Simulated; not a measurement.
# I6HfRb2, r2SCAN: a self-consistent calculation at fixed positions

Program: an electronic-structure code (development build), plane waves with its own PAW datasets. The cell is a known structure type with other elements put in, at an estimated volume. It was generated, and needn't be a real material.

## Input

Lengths are in Å, energies in eV and positions fractional. Keys for the starting density, mixing and convergence are left out.

```yaml
crystal:
  lattice:
    - [0.0, 5.827261, 5.827261]
    - [5.827261, 0.0, 5.827261]
    - [5.827261, 5.827261, 0.0]
  atoms:
    - { symbol: I, position: [0.7563, 0.2437, 0.2437] }
    - { symbol: I, position: [0.2437, 0.7563, 0.2437] }
    - { symbol: I, position: [0.2437, 0.7563, 0.7563] }
    - { symbol: I, position: [0.7563, 0.2437, 0.7563] }
    - { symbol: I, position: [0.2437, 0.2437, 0.7563] }
    - { symbol: I, position: [0.7563, 0.7563, 0.2437] }
    - { symbol: Hf, position: [0.0, 0.0, 0.0] }
    - { symbol: Rb, position: [0.25, 0.25, 0.25] }
    - { symbol: Rb, position: [0.75, 0.75, 0.75] }
kpoints:
  mp_grid: { grid: [3, 3, 3], shift: [0.0, 0.0, 0.0] }
magnetization:
  spin_polarized: false
scf:
  occupations: { method: fermi_dirac }
  lower_state_search: "off"
hamiltonian:
  pseudopotentials: { kind: paw }
  xc: r2scan
basis:
  ecutwfc: 500
```

## Result

- Free energy: -67469.7602 eV per cell, -7496.6400 eV per atom (its zero depends on the PAW datasets)
- Energy extrapolated to zero smearing: -67469.7601 eV per cell
- Valence electrons: 146
- k-points at the start of the run: 4
- Spin: not polarised

Electrons near each atom are the smooth valence density's integral over a sphere (radii in Å: I 1.40, Hf 1.40, Rb 1.40). The spheres may overlap, only waves up to 11 Å⁻¹ are summed, and the values aren't ionic charges.

| Atom | Electrons |
|---|---|
| I 1 | 15.14 |
| I 2 | 15.14 |
| I 3 | 15.14 |
| I 4 | 15.14 |
| I 5 | 15.14 |
| I 6 | 15.14 |
| Hf 7 | 23.73 |
| Rb 8 | 7.42 |
| Rb 9 | 7.42 |

Long-wave Fourier components of the smooth valence density, as its integral over the cell times exp(-iG·r), in electrons:

| h k l | d, Å | Re | Im |
|---|---|---|---|
| 0 0 1 | 6.729 | 27.0 | 0.00 |
| 0 1 0 | 6.729 | 27.0 | 0.00 |
| 1 0 0 | 6.729 | 27.0 | 0.00 |
| 1 1 1 | 6.729 | 27.0 | 0.00 |
| 0 1 1 | 5.827 | 38.2 | 0.00 |
| 1 0 1 | 5.827 | 38.2 | 0.00 |
| 1 1 0 | 5.827 | 38.2 | 0.00 |
| 0 1 -1 | 4.120 | 6.39 | 0.00 |
| 1 0 -1 | 4.120 | 6.39 | 0.00 |
| 1 1 2 | 4.120 | 6.39 | 0.00 |
| 1 -1 0 | 4.120 | 6.39 | 0.00 |
| 1 2 1 | 4.120 | 6.39 | 0.00 |
| 2 1 1 | 4.120 | 6.39 | 0.00 |
| 0 1 2 | 3.514 | 18.0 | 0.00 |

This state isn't known to be the ground state.
